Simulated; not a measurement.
# Ni4F8, r2SCAN: a self-consistent calculation at fixed positions

Program: an electronic-structure code (development build), plane waves with its own PAW datasets. The cell matches entry 2100985 of the Crystallography Open Database, at 0.993 times its volume per atom.

## Input

Lengths are in Å, energies in eV and positions fractional. Keys for the starting density, mixing and convergence are left out.

```yaml
crystal:
  lattice:
    - [4.63940256, 4.63940256, 0.0]
    - [4.63940256, -4.63940256, 0.0]
    - [0.0, 0.0, 3.07677092]
  atoms:
    - { symbol: Ni, position: [0.0, 0.0, 0.0] }
    - { symbol: Ni, position: [0.5, 0.5, 0.0] }
    - { symbol: Ni, position: [0.0, 0.5, 0.5] }
    - { symbol: Ni, position: [0.5, 0.0, 0.5] }
    - { symbol: F, position: [0.30356, 0.0, 0.0] }
    - { symbol: F, position: [0.80356, 0.5, 0.0] }
    - { symbol: F, position: [0.0, 0.19644, 0.5] }
    - { symbol: F, position: [0.5, 0.69644, 0.5] }
    - { symbol: F, position: [0.19644, 0.5, 0.0] }
    - { symbol: F, position: [0.69644, 0.0, 0.0] }
    - { symbol: F, position: [0.0, 0.80356, 0.5] }
    - { symbol: F, position: [0.5, 0.30356, 0.5] }
kpoints:
  mp_grid: { grid: [3, 3, 6], shift: [0.5, 0.5, 0.0] }
magnetization:
  spin_polarized: true
scf:
  occupations: { method: cold, width: 0.1259 }
hamiltonian:
  pseudopotentials: { kind: paw }
  xc: r2scan
basis:
  ecutwfc: 500
```

## Result

- Free energy: -29863.0757 eV per cell, -2488.5896 eV per atom (its zero depends on the PAW datasets)
- Energy extrapolated to zero smearing: -29863.0757 eV per cell
- Valence electrons: 128
- k-points at the start of the run: 28 (the crystal's symmetry wasn't imposed)
- Spin: collinear
- Total spin moment of the cell: about 0.0 μB

Electrons near each atom are the smooth valence density's integral over a sphere (radii in Å: Ni 1.38, F 0.96). The spheres may overlap, only waves up to 11 Å⁻¹ are summed, and the values aren't ionic charges. The spin moments are the program's own, from other spheres that don't overlap.

| Atom | Electrons | Spin moment, μB |
|---|---|---|
| Ni 1 | 17.59 | -1.71 |
| Ni 2 | 17.59 | -1.71 |
| Ni 3 | 17.60 | 1.71 |
| Ni 4 | 17.60 | 1.71 |
| F 5 | 6.77 | 0.04 |
| F 6 | 6.77 | 0.04 |
| F 7 | 6.77 | -0.04 |
| F 8 | 6.77 | -0.04 |
| F 9 | 6.77 | 0.04 |
| F 10 | 6.77 | 0.04 |
| F 11 | 6.77 | -0.04 |
| F 12 | 6.77 | -0.04 |

Long-wave Fourier components of the smooth valence density, as its integral over the cell times exp(-iG·r), in electrons:

| h k l | d, Å | Re | Im |
|---|---|---|---|
| 0 2 0 | 3.281 | 60.5 | 0.00 |
| 2 0 0 | 3.281 | 60.5 | 0.00 |
| 1 1 1 | 2.564 | 36.5 | 0.00 |
| 1 1 -1 | 2.564 | 36.5 | 0.00 |
| 1 -1 1 | 2.564 | 36.5 | 0.00 |
| 1 -1 -1 | 2.564 | 36.5 | 0.00 |
| 2 2 0 | 2.320 | 18.0 | 0.00 |
| 2 -2 0 | 2.320 | 18.0 | 0.00 |
| 0 2 1 | 2.244 | 32.0 | 0.00 |
| 0 2 -1 | 2.244 | 32.0 | 0.00 |
| 2 0 1 | 2.244 | -32.0 | 0.00 |
| 2 0 -1 | 2.244 | -32.0 | 0.00 |
| 1 3 0 | 2.075 | -19.6 | 0.00 |
| 1 -3 0 | 2.075 | -19.6 | 0.00 |

This state isn't known to be the ground state.
